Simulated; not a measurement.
# BaCuO6C2, r2SCAN with spin-orbit coupling: a self-consistent calculation at fixed positions

Program: an electronic-structure code (development build), plane waves with its own PAW datasets. The cell is a known structure type with other elements put in, at an estimated volume. It was generated, and needn't be a real material.

## Input

Lengths are in Å, energies in eV and positions fractional. Keys for the starting density, mixing and convergence are left out.

```yaml
crystal:
  lattice:
    - [4.985735, 0.0, 0.0]
    - [-2.492868, 4.317776, 0.0]
    - [0.0, -2.878514, 5.549627]
  atoms:
    - { symbol: Ba, position: [0.5, 0.0, 0.5] }
    - { symbol: Cu, position: [0.0, 0.0, 0.0] }
    - { symbol: O, position: [0.1113, 0.22256, 0.77289] }
    - { symbol: O, position: [0.55033, 0.66163, 0.77289] }
    - { symbol: O, position: [0.11126, 0.66159, 0.77289] }
    - { symbol: O, position: [0.44967, 0.33841, 0.22711] }
    - { symbol: O, position: [0.88874, 0.77744, 0.22711] }
    - { symbol: O, position: [0.8887, 0.33837, 0.22711] }
    - { symbol: C, position: [0.26075, 0.5215, 0.78225] }
    - { symbol: C, position: [0.73925, 0.4785, 0.21775] }
kpoints:
  mp_grid: { grid: [4, 5, 3], shift: [0.5, 0.5, 0.0] }
magnetization:
  noncollinear: true
  spin_orbit: true
scf:
  occupations: { method: fermi_dirac }
hamiltonian:
  pseudopotentials: { kind: paw_fr }
  xc: r2scan
basis:
  ecutwfc: 500
```

## Result

- Free energy: -16496.7404 eV per cell, -1649.6740 eV per atom (its zero depends on the PAW datasets)
- Energy extrapolated to zero smearing: -16496.6665 eV per cell
- Valence electrons: 73
- k-points at the start of the run: 30
- Spin: spinor wavefunctions, with every site's spin moment under 0.01 μB

Electrons near each atom are the smooth valence density's integral over a sphere (radii in Å: Ba 1.40, Cu 1.40, O 0.95, C 1.06). The spheres may overlap, only waves up to 11 Å⁻¹ are summed, and the values aren't ionic charges.

| Atom | Electrons |
|---|---|
| Ba 1 | 7.29 |
| Cu 2 | 18.69 |
| O 3 | 6.03 |
| O 4 | 6.03 |
| O 5 | 6.03 |
| O 6 | 6.03 |
| O 7 | 6.03 |
| O 8 | 6.03 |
| C 9 | 6.22 |
| C 10 | 6.22 |

Long-wave Fourier components of the smooth valence density, as its integral over the cell times exp(-iG·r), in electrons:

| h k l | d, Å | Re | Im |
|---|---|---|---|
| 0 0 1 | 5.550 | 16.3 | 0.00 |
| 0 1 -1 | 4.179 | 16.5 | 0.00 |
| 1 0 0 | 4.179 | 16.5 | 0.00 |
| 1 -1 0 | 4.179 | 16.5 | 0.00 |
| 0 1 0 | 3.833 | 6.84 | 0.00 |
| 1 -1 1 | 3.833 | 6.84 | 0.00 |
| 1 0 -1 | 3.833 | 6.84 | 0.00 |
| 0 1 -2 | 2.997 | 31.1 | 0.00 |
| 1 0 1 | 2.997 | 31.1 | 0.00 |
| 1 -1 -1 | 2.997 | 31.1 | 0.00 |
| 0 0 2 | 2.775 | -11.2 | 0.00 |
| 0 1 1 | 2.637 | 3.00 | 0.00 |
| 1 0 -2 | 2.637 | 3.00 | 0.00 |
| 1 -1 2 | 2.637 | 3.00 | 0.00 |

A later search on this cell and these settings reached a lower state, so the state above isn't the ground state.
